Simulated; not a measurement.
# Er2N4H8, r2SCAN: a self-consistent calculation at fixed positions

Program: an electronic-structure code (development build), plane waves with its own PAW datasets. The cell is a known structure type with other elements put in, at an estimated volume. It was generated, and needn't be a real material.

## Input

Lengths are in Å, energies in eV and positions fractional. Keys for the starting density, mixing and convergence are left out.

```yaml
crystal:
  lattice:
    - [0.0, 5.215026, 0.0]
    - [5.215026, 0.0, 0.0]
    - [2.607513, 2.607513, -5.225535]
  atoms:
    - { symbol: Er, position: [0.0, 0.0, 0.0] }
    - { symbol: Er, position: [0.75, 0.25, 0.5] }
    - { symbol: "N", position: [0.2481, 0.2481, 0.5038] }
    - { symbol: "N", position: [0.9981, 0.4981, 0.0038] }
    - { symbol: "N", position: [0.5019, 0.0019, 0.9962] }
    - { symbol: "N", position: [0.7519, 0.7519, 0.4962] }
    - { symbol: H, position: [0.3079, 0.46489, 0.3842] }
    - { symbol: H, position: [0.21489, 0.5579, 0.8842] }
    - { symbol: H, position: [0.3079, 0.15091, 0.3842] }
    - { symbol: H, position: [0.90091, 0.5579, 0.8842] }
    - { symbol: H, position: [0.4421, 0.09909, 0.1158] }
    - { symbol: H, position: [0.53511, 0.6921, 0.6158] }
    - { symbol: H, position: [0.4421, 0.78511, 0.1158] }
    - { symbol: H, position: [0.84909, 0.6921, 0.6158] }
kpoints:
  mp_grid: { grid: [4, 4, 4], shift: [0.0, 0.0, 0.0] }
magnetization:
  spin_polarized: false
scf:
  occupations: { method: fermi_dirac }
  lower_state_search: standard
hamiltonian:
  pseudopotentials: { kind: paw }
  xc: r2scan
basis:
  ecutwfc: 500
```

## Result

- Free energy: -25868.8172 eV per cell, -1847.7727 eV per atom (its zero depends on the PAW datasets)
- Energy extrapolated to zero smearing: -25868.4252 eV per cell
- Valence electrons: 72
- k-points at the start of the run: 36 (the crystal's symmetry wasn't imposed)
- Spin: not polarised

Electrons near each atom are the smooth valence density's integral over a sphere (radii in Å: Er 1.40, N 1.02, H 0.66). The spheres may overlap, only waves up to 11 Å⁻¹ are summed, and the values aren't ionic charges.

| Atom | Electrons |
|---|---|
| Er 1 | 19.97 |
| Er 2 | 19.97 |
| N 3 | 5.25 |
| N 4 | 5.25 |
| N 5 | 5.25 |
| N 6 | 5.25 |
| H 7 | 0.95 |
| H 8 | 0.95 |
| H 9 | 0.95 |
| H 10 | 0.95 |
| H 11 | 0.95 |
| H 12 | 0.95 |
| H 13 | 0.95 |
| H 14 | 0.95 |

Long-wave Fourier components of the smooth valence density, as its integral over the cell times exp(-iG·r), in electrons:

| h k l | d, Å | Re | Im |
|---|---|---|---|
| 0 1 0 | 4.666 | 16.7 | -16.7 |
| 0 1 1 | 4.666 | 16.7 | 16.7 |
| 1 0 0 | 4.666 | 16.7 | 16.7 |
| 1 0 1 | 4.666 | 16.7 | -16.7 |
| 1 1 0 | 3.013 | 13.2 | 0.00 |
| 1 1 2 | 3.013 | 13.2 | 0.00 |
| 1 -1 1 | 3.013 | 13.2 | 0.00 |
| 1 -1 -1 | 3.013 | 13.2 | 0.00 |
| 0 1 2 | 2.897 | 15.4 | -15.4 |
| 0 1 -1 | 2.897 | 15.4 | 15.4 |
| 1 0 2 | 2.897 | 15.4 | 15.4 |
| 1 0 -1 | 2.897 | 15.4 | -15.4 |
| 0 0 2 | 2.613 | 39.6 | 0.00 |
| 0 2 1 | 2.607 | 40.3 | 0.00 |

This state isn't known to be the ground state.
